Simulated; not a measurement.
# Cr2B2S4Nd2, r2SCAN: a self-consistent calculation at fixed positions

Program: an electronic-structure code (development build), plane waves with its own PAW datasets. The cell is a known structure type with other elements put in, at an estimated volume. It was generated, and needn't be a real material.

## Input

Lengths are in Å, energies in eV and positions fractional. Keys for the starting density, mixing and convergence are left out.

```yaml
crystal:
  lattice:
    - [0.0, 0.0, 3.68160744]
    - [0.02762727, -7.91490538, 0.0]
    - [5.73307579, 0.0, 1.84080423]
  atoms:
    - { symbol: Cr, position: [0.5, 0.5, 0.0] }
    - { symbol: Cr, position: [0.0, 0.0, 0.0] }
    - { symbol: B, position: [0.834, 0.939, 0.332] }
    - { symbol: B, position: [0.166, 0.061, 0.668] }
    - { symbol: S, position: [0.5444, 0.8014, 0.9112] }
    - { symbol: S, position: [0.4556, 0.1986, 0.0888] }
    - { symbol: Nd, position: [0.26579, 0.79306, 0.46842] }
    - { symbol: Nd, position: [0.73421, 0.20694, 0.53158] }
    - { symbol: S, position: [0.8634, 0.5303, 0.2732] }
    - { symbol: S, position: [0.1366, 0.4697, 0.7268] }
kpoints:
  mp_grid: { grid: [5, 3, 3], shift: [0.0, 0.0, 0.5] }
magnetization:
  spin_polarized: true
scf:
  occupations: { method: fermi_dirac }
hamiltonian:
  pseudopotentials: { kind: paw }
  xc: r2scan
basis:
  ecutwfc: 500
```

## Result

- Free energy: -25397.9325 eV per cell, -2539.7933 eV per atom (its zero depends on the PAW datasets)
- Energy extrapolated to zero smearing: -25397.8695 eV per cell
- Valence electrons: 86
- k-points at the start of the run: 23
- Spin: collinear
- Total spin moment of the cell: about -2.2 μB

Electrons near each atom are the smooth valence density's integral over a sphere (radii in Å: Cr 1.40, B 1.15, S 1.32, Nd 1.40). The spheres may overlap, only waves up to 11 Å⁻¹ are summed, and the values aren't ionic charges. The spin moments are the program's own, from other spheres that don't overlap.

| Atom | Electrons | Spin moment, μB |
|---|---|---|
| Cr 1 | 13.33 | 2.73 |
| Cr 2 | 13.74 | 1.76 |
| B 3 | 2.95 | -0.20 |
| B 4 | 2.95 | -0.20 |
| S 5 | 5.38 | -0.05 |
| S 6 | 5.38 | -0.05 |
| Nd 7 | 11.75 | -2.95 |
| Nd 8 | 11.75 | -2.95 |
| S 9 | 5.43 | -0.05 |
| S 10 | 5.43 | -0.05 |

Long-wave Fourier components of the smooth valence density, as its integral over the cell times exp(-iG·r), in electrons:

| h k l | d, Å | Re | Im |
|---|---|---|---|
| 0 1 0 | 7.915 | 4.47 | 0.00 |
| 0 0 1 | 5.733 | 7.27 | 0.00 |
| 0 1 1 | 4.651 | -1.16 | 0.00 |
| 0 1 -1 | 4.635 | -6.19 | 0.00 |
| 0 2 0 | 3.958 | 10.8 | 0.00 |
| 1 0 0 | 3.505 | -1.62 | 0.00 |
| 1 0 1 | 3.505 | -1.63 | 0.00 |
| 0 2 1 | 3.262 | 24.9 | 0.00 |
| 0 2 -1 | 3.252 | 26.4 | 0.00 |
| 1 -1 0 | 3.206 | 4.87 | 0.00 |
| 1 1 1 | 3.206 | 4.88 | 0.00 |
| 1 -1 1 | 3.204 | 25.1 | 0.00 |
| 1 1 0 | 3.204 | 25.1 | 0.00 |
| 0 0 2 | 2.866 | 25.6 | 0.00 |

A later search on this cell and these settings reached a state 1.3 meV per atom lower, so the state above isn't the ground state. An open f shell has many self-consistent states, and a run often ends in a higher one.
